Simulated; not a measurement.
# Si4Ni4, PBE: a self-consistent calculation at fixed positions

Program: an electronic-structure code (development build), plane waves with its own PAW datasets. The cell is a known structure type with other elements put in, at an estimated volume. It was generated, and needn't be a real material.

## Input

Lengths are in Å, energies in eV and positions fractional. Keys for the starting density, mixing and convergence are left out.

```yaml
crystal:
  lattice:
    - [5.402856, 0.0, 0.0]
    - [0.0, 3.121369, 0.0]
    - [0.0, 0.0, 6.097897]
  atoms:
    - { symbol: Si, position: [0.19, 0.25, 0.57] }
    - { symbol: Si, position: [0.31, 0.75, 0.07] }
    - { symbol: Si, position: [0.69, 0.25, 0.93] }
    - { symbol: Si, position: [0.81, 0.75, 0.43] }
    - { symbol: Ni, position: [0.005, 0.25, 0.2] }
    - { symbol: Ni, position: [0.495, 0.75, 0.7] }
    - { symbol: Ni, position: [0.505, 0.25, 0.3] }
    - { symbol: Ni, position: [0.995, 0.75, 0.8] }
kpoints:
  mp_grid: { grid: [4, 6, 3], shift: [0.0, 0.0, 0.0] }
magnetization:
  spin_polarized: false
scf:
  occupations: { method: gaussian, width: 0.0429 }
  lower_state_search: "off"
hamiltonian:
  pseudopotentials: { kind: paw }
  xc: pbe
basis:
  ecutwfc: 420
```

## Result

- Free energy: -25905.8329 eV per cell, -3238.2291 eV per atom (its zero depends on the PAW datasets)
- Energy extrapolated to zero smearing: -25905.8305 eV per cell
- Valence electrons: 88
- k-points at the start of the run: 24
- Spin: not polarised

Electrons near each atom are the smooth valence density's integral over a sphere (radii in Å: Si 1.40, Ni 1.38). The spheres may overlap, only waves up to 11 Å⁻¹ are summed, and the values aren't ionic charges.

| Atom | Electrons |
|---|---|
| Si 1 | 3.57 |
| Si 2 | 3.57 |
| Si 3 | 3.57 |
| Si 4 | 3.57 |
| Ni 5 | 18.03 |
| Ni 6 | 18.03 |
| Ni 7 | 18.03 |
| Ni 8 | 18.03 |

Long-wave Fourier components of the smooth valence density, as its integral over the cell times exp(-iG·r), in electrons:

| h k l | d, Å | Re | Im |
|---|---|---|---|
| 1 0 1 | 4.044 | 16.3 | 0.00 |
| 1 0 -1 | 4.044 | 16.3 | 0.00 |
| 0 0 2 | 3.049 | -41.7 | 0.00 |
| 0 1 1 | 2.779 | -48.4 | 0.00 |
| 0 1 -1 | 2.779 | 48.4 | 0.00 |
| 2 0 0 | 2.701 | 49.4 | 0.00 |
| 1 0 2 | 2.655 | -2.83 | 0.00 |
| 1 0 -2 | 2.655 | 2.83 | 0.00 |
| 1 1 1 | 2.471 | 1.15 | 0.00 |
| 1 1 -1 | 2.471 | 1.15 | 0.00 |
| 1 -1 1 | 2.471 | -1.15 | 0.00 |
| 1 -1 -1 | 2.471 | -1.15 | 0.00 |
| 2 0 1 | 2.470 | -2.32 | 0.00 |
| 2 0 -1 | 2.470 | 2.32 | 0.00 |

This state isn't known to be the ground state.
